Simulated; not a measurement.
# C6Al4Zr3, PBEsol: a self-consistent calculation at fixed positions

Program: an electronic-structure code (development build), plane waves with its own PAW datasets. The cell is a slab in vacuum. It was generated, and needn't be a real material.

## Input

Lengths are in Å, energies in eV and positions fractional. Keys for the starting density, mixing and convergence are left out.

```yaml
crystal:
  lattice:
    - [16.221894, 0.0, 0.0]
    - [-0.251661, -3.313979, 0.0]
    - [0.0, 0.0, 10.964676]
  atoms:
    - { symbol: C, position: [0.00042, 0.40984, 0.23212] }
    - { symbol: Al, position: [0.605402, 0.689293, 0.10554] }
    - { symbol: C, position: [0.156953, 0.534479, 0.058954] }
    - { symbol: Zr, position: [0.761061, 0.384507, 0.205982] }
    - { symbol: C, position: [0.651571, 0.284222, 0.052366] }
    - { symbol: Al, position: [0.344739, 0.590052, 0.06969] }
    - { symbol: C, position: [0.829326, 0.906291, 0.125277] }
    - { symbol: C, position: [0.498515, 0.670477, 0.087143] }
    - { symbol: Al, position: [0.225635, 0.570261, 0.252397] }
    - { symbol: C, position: [0.327962, 0.589324, 0.263631] }
    - { symbol: Al, position: [0.460419, 0.154596, 0.005644] }
    - { symbol: Zr, position: [0.913779, 0.372247, 0.039635] }
    - { symbol: Zr, position: [0.097652, 0.940366, 0.143788] }
kpoints:
  mp_grid: { grid: [2, 5, 1], shift: [0.5, 0.0, 0.0] }
magnetization:
  spin_polarized: false
scf:
  occupations: { method: fermi_dirac, width: 0.1116 }
  lower_state_search: "off"
hamiltonian:
  pseudopotentials: { kind: paw }
  xc: pbesol
basis:
  ecutwfc: 420
```

## Result

- Free energy: -15940.9640 eV per cell, -1226.2280 eV per atom (its zero depends on the PAW datasets)
- Energy extrapolated to zero smearing: -15940.7257 eV per cell
- Valence electrons: 72
- k-points at the start of the run: 5
- Spin: not polarised

Electrons near each atom are the smooth valence density's integral over a sphere (radii in Å: C 1.06, Al 1.40, Zr 1.40). The spheres may overlap, only waves up to 11 Å⁻¹ are summed, and the values aren't ionic charges.

| Atom | Electrons |
|---|---|
| C 1 | 3.20 |
| Al 2 | 3.36 |
| C 3 | 3.58 |
| Zr 4 | 10.16 |
| C 5 | 3.64 |
| Al 6 | 1.95 |
| C 7 | 3.71 |
| C 8 | 3.83 |
| Al 9 | 2.71 |
| C 10 | 3.51 |
| Al 11 | 2.41 |
| Zr 12 | 9.98 |
| Zr 13 | 10.35 |

Long-wave Fourier components of the smooth valence density, as its integral over the cell times exp(-iG·r), in electrons:

| h k l | d, Å | Re | Im |
|---|---|---|---|
| 1 0 0 | 16.175 | 14.0 | 6.54 |
| 0 0 1 | 10.965 | 41.5 | -43.1 |
| 1 0 1 | 9.076 | 11.3 | -3.82 |
| 1 0 -1 | 9.076 | 4.63 | 16.0 |
| 2 0 0 | 8.088 | -1.68 | 0.41 |
| 2 0 1 | 6.509 | 3.25 | 5.60 |
| 2 0 -1 | 6.509 | 6.63 | -6.56 |
| 0 0 2 | 5.482 | -0.12 | -33.4 |
| 3 0 0 | 5.392 | -4.62 | -6.94 |
| 1 0 2 | 5.192 | 3.72 | -7.54 |
| 1 0 -2 | 5.192 | -7.36 | 10.3 |
| 3 0 1 | 4.838 | -17.3 | 1.67 |
| 3 0 -1 | 4.838 | 3.43 | -0.71 |
| 2 0 2 | 4.538 | 5.27 | 0.68 |

This state isn't known to be the ground state.
